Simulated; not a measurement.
# HgCl2, r2SCAN: a self-consistent calculation at fixed positions

Program: an electronic-structure code (development build), plane waves with its own PAW datasets. The system is an isolated atom, molecule or cluster in a periodic box.

## Input

Lengths are in Å, energies in eV and positions fractional. Keys for the starting density, mixing and convergence are left out.

```yaml
crystal:
  lattice:
    - [11.388556, 0.0, 0.0]
    - [0.0, 11.388556, 0.0]
    - [0.0, 0.0, 11.388556]
  atoms:
    - { symbol: Hg, position: [0.5, 0.5, 0.5] }
    - { symbol: Cl, position: [0.652302572, 0.5, 0.605656943] }
    - { symbol: Cl, position: [0.347697428, 0.5, 0.605656943] }
kpoints:
  mp_grid: { grid: [1, 1, 1], shift: [0.0, 0.0, 0.0] }
magnetization:
  spin_polarized: false
scf:
  occupations: { method: gaussian, width: 0.0112 }
  lower_state_search: "off"
hamiltonian:
  pseudopotentials: { kind: paw }
  xc: r2scan
basis:
  ecutwfc: 500
```

## Result

- Free energy: -15994.2642 eV per cell, -5331.4214 eV per atom (its zero depends on the PAW datasets)
- Energy extrapolated to zero smearing: -15994.2642 eV per cell
- Valence electrons: 34
- k-points at the start of the run: 1
- Spin: not polarised

Electrons near each atom are the smooth valence density's integral over a sphere (radii in Å: Hg 1.40, Cl 1.28). The spheres may overlap, only waves up to 11 Å⁻¹ are summed, and the values aren't ionic charges.

| Atom | Electrons |
|---|---|
| Hg 1 | 18.97 |
| Cl 2 | 6.39 |
| Cl 3 | 6.39 |

Long-wave Fourier components of the smooth valence density, as its integral over the cell times exp(-iG·r), in electrons:

| h k l | d, Å | Re | Im |
|---|---|---|---|
| 0 0 1 | 11.389 | -29.7 | 8.48 |
| 0 1 0 | 11.389 | -32.6 | 0.00 |
| 1 0 0 | 11.389 | -26.7 | 0.00 |
| 0 1 1 | 8.053 | 28.5 | -8.03 |
| 0 1 -1 | 8.053 | 28.5 | 8.03 |
| 1 0 1 | 8.053 | 24.1 | -4.69 |
| 1 0 -1 | 8.053 | 24.1 | 4.69 |
| 1 1 0 | 8.053 | 25.7 | 0.00 |
| 1 -1 0 | 8.053 | 25.7 | 0.00 |
| 1 1 1 | 6.575 | -23.2 | 4.44 |
| 1 1 -1 | 6.575 | -23.2 | -4.44 |
| 1 -1 1 | 6.575 | -23.2 | 4.44 |
| 1 -1 -1 | 6.575 | -23.2 | -4.44 |
| 0 0 2 | 5.694 | 20.0 | -11.5 |

This state isn't known to be the ground state.
